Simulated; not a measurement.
# I2Li2O4H8, a composed functional: a self-consistent calculation at fixed positions

Program: an electronic-structure code (development build), plane waves with its own PAW datasets. The cell is strained, with displaced atoms. It was generated, and needn't be a real material.

## Input

Lengths are in Å, energies in eV and positions fractional. Keys for the starting density, mixing and convergence are left out.

```yaml
crystal:
  lattice:
    - [5.559484, 0.088798, 0.026447]
    - [2.825399, 6.542756, 0.02615]
    - [1.22582, 3.21868, 6.230822]
  atoms:
    - { symbol: I, position: [0.256921, 0.131587, 0.222768] }
    - { symbol: I, position: [0.741945, 0.869096, 0.780829] }
    - { symbol: Li, position: [0.295534, 0.406416, 0.483139] }
    - { symbol: Li, position: [0.702337, 0.598371, 0.518257] }
    - { symbol: O, position: [0.987205, 0.71617, 0.305816] }
    - { symbol: O, position: [0.014816, 0.29621, 0.687695] }
    - { symbol: O, position: [0.609817, 0.48605, 0.297971] }
    - { symbol: O, position: [0.395946, 0.519772, 0.699381] }
    - { symbol: H, position: [0.979092, 0.711273, 0.162475] }
    - { symbol: H, position: [0.030586, 0.286821, 0.83266] }
    - { symbol: H, position: [0.07422, 0.808049, 0.292286] }
    - { symbol: H, position: [0.922748, 0.183943, 0.712448] }
    - { symbol: H, position: [0.559783, 0.629244, 0.173188] }
    - { symbol: H, position: [0.43378, 0.369757, 0.836004] }
    - { symbol: H, position: [0.736451, 0.364273, 0.256658] }
    - { symbol: H, position: [0.272218, 0.63485, 0.736025] }
kpoints:
  mp_grid: { grid: [4, 3, 3], shift: [0.0, 0.0, 0.0] }
magnetization:
  spin_polarized: false
scf:
  occupations: { method: fermi_dirac }
  lower_state_search: "off"
hamiltonian:
  pseudopotentials: { kind: paw }
  xc: { exchange: r2scan, correlation: pbe }
basis:
  ecutwfc: 500
```

## Result

- Free energy: -17875.6680 eV per cell, -1117.2292 eV per atom (its zero depends on the PAW datasets)
- Energy extrapolated to zero smearing: -17875.6680 eV per cell
- Valence electrons: 72
- k-points at the start of the run: 19
- Spin: not polarised

Electrons near each atom are the smooth valence density's integral over a sphere (radii in Å: I 1.40, Li 1.40, O 0.95, H 0.66). The spheres may overlap, only waves up to 11 Å⁻¹ are summed, and the values aren't ionic charges.

| Atom | Electrons |
|---|---|
| I 1 | 15.12 |
| I 2 | 15.12 |
| Li 3 | 2.88 |
| Li 4 | 2.90 |
| O 5 | 6.03 |
| O 6 | 5.94 |
| O 7 | 6.04 |
| O 8 | 6.04 |
| H 9 | 0.85 |
| H 10 | 0.92 |
| H 11 | 1.17 |
| H 12 | 0.85 |
| H 13 | 1.12 |
| H 14 | 0.95 |
| H 15 | 0.95 |
| H 16 | 1.11 |

Long-wave Fourier components of the smooth valence density, as its integral over the cell times exp(-iG·r), in electrons:

| h k l | d, Å | Re | Im |
|---|---|---|---|
| 0 0 1 | 6.219 | -6.07 | -0.16 |
| 0 1 0 | 5.773 | 0.05 | 0.34 |
| 0 1 1 | 5.744 | 1.33 | -0.07 |
| 1 0 0 | 5.068 | 0.94 | 0.03 |
| 1 1 0 | 4.804 | -14.7 | -0.15 |
| 1 1 1 | 4.717 | -16.9 | 0.16 |
| 1 0 -1 | 3.969 | 16.1 | 0.60 |
| 1 0 1 | 3.889 | -16.9 | 0.05 |
| 0 1 -1 | 3.505 | 16.6 | 0.42 |
| 0 1 2 | 3.485 | -17.1 | 0.55 |
| 1 2 1 | 3.455 | 1.07 | -0.01 |
| 1 1 -1 | 3.272 | 6.26 | 0.51 |
| 1 -1 -1 | 3.269 | 31.2 | 0.24 |
| 1 -1 0 | 3.252 | 23.6 | 0.13 |

This state isn't known to be the ground state.
